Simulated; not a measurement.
# Cs2FeF6, PBE: a self-consistent calculation at fixed positions

Program: an electronic-structure code (development build), plane waves with its own PAW datasets. The cell is disordered. It was generated, and needn't be a real material.

## Input

Lengths are in Å, energies in eV and positions fractional. Keys for the starting density, mixing and convergence are left out.

```yaml
crystal:
  lattice:
    - [4.898959, -0.734145, 0.736092]
    - [-0.14526, 5.92746, -0.9232]
    - [-1.683518, 1.022279, 5.633258]
  atoms:
    - { symbol: Cs, position: [0.934318, 0.611953, 0.292373] }
    - { symbol: Cs, position: [0.362856, 0.050535, 0.861699] }
    - { symbol: Fe, position: [0.674383, 0.063282, 0.404087] }
    - { symbol: F, position: [0.522292, 0.612798, 0.89451] }
    - { symbol: F, position: [0.019937, 0.606418, 0.826498] }
    - { symbol: F, position: [0.320523, 0.248454, 0.41468] }
    - { symbol: F, position: [0.691817, 0.470832, 0.73922] }
    - { symbol: F, position: [0.45472, 0.515722, 0.51366] }
    - { symbol: F, position: [0.363765, 0.403413, 0.176152] }
kpoints:
  mp_grid: { grid: [4, 3, 3], shift: [0.0, 0.5, 0.0] }
magnetization:
  spin_polarized: false
scf:
  occupations: { method: fermi_dirac, width: 0.0517 }
  lower_state_search: "off"
hamiltonian:
  pseudopotentials: { kind: paw }
  xc: pbe
basis:
  ecutwfc: 420
```

## Result

- Free energy: -20654.3548 eV per cell, -2294.9283 eV per atom (its zero depends on the PAW datasets)
- Energy extrapolated to zero smearing: -20654.2310 eV per cell
- Valence electrons: 76
- k-points at the start of the run: 19
- Spin: not polarised

Electrons near each atom are the smooth valence density's integral over a sphere (radii in Å: Cs 1.40, Fe 1.40, F 0.96). The spheres may overlap, only waves up to 11 Å⁻¹ are summed, and the values aren't ionic charges.

| Atom | Electrons |
|---|---|
| Cs 1 | 6.70 |
| Cs 2 | 6.70 |
| Fe 3 | 14.86 |
| F 4 | 6.58 |
| F 5 | 6.57 |
| F 6 | 6.62 |
| F 7 | 6.56 |
| F 8 | 6.62 |
| F 9 | 6.60 |

Long-wave Fourier components of the smooth valence density, as its integral over the cell times exp(-iG·r), in electrons:

| h k l | d, Å | Re | Im |
|---|---|---|---|
| 0 1 0 | 5.890 | -14.3 | -5.76 |
| 0 0 1 | 5.888 | -10.7 | -1.65 |
| 1 0 0 | 4.853 | -20.2 | 3.62 |
| 0 1 -1 | 4.165 | 1.98 | 19.3 |
| 0 1 1 | 4.164 | -17.6 | 1.64 |
| 1 -1 0 | 4.149 | 4.07 | -5.11 |
| 1 0 -1 | 4.078 | 7.19 | -8.85 |
| 1 -1 -1 | 3.633 | -8.49 | -4.08 |
| 1 0 1 | 3.482 | 4.61 | -5.67 |
| 1 1 0 | 3.440 | -4.24 | 15.5 |
| 1 -1 1 | 3.193 | 11.1 | -7.22 |
| 1 1 -1 | 3.129 | -18.5 | -18.0 |
| 0 2 0 | 2.945 | 19.3 | -17.6 |
| 0 0 2 | 2.944 | -1.20 | 23.1 |

This state isn't known to be the ground state.
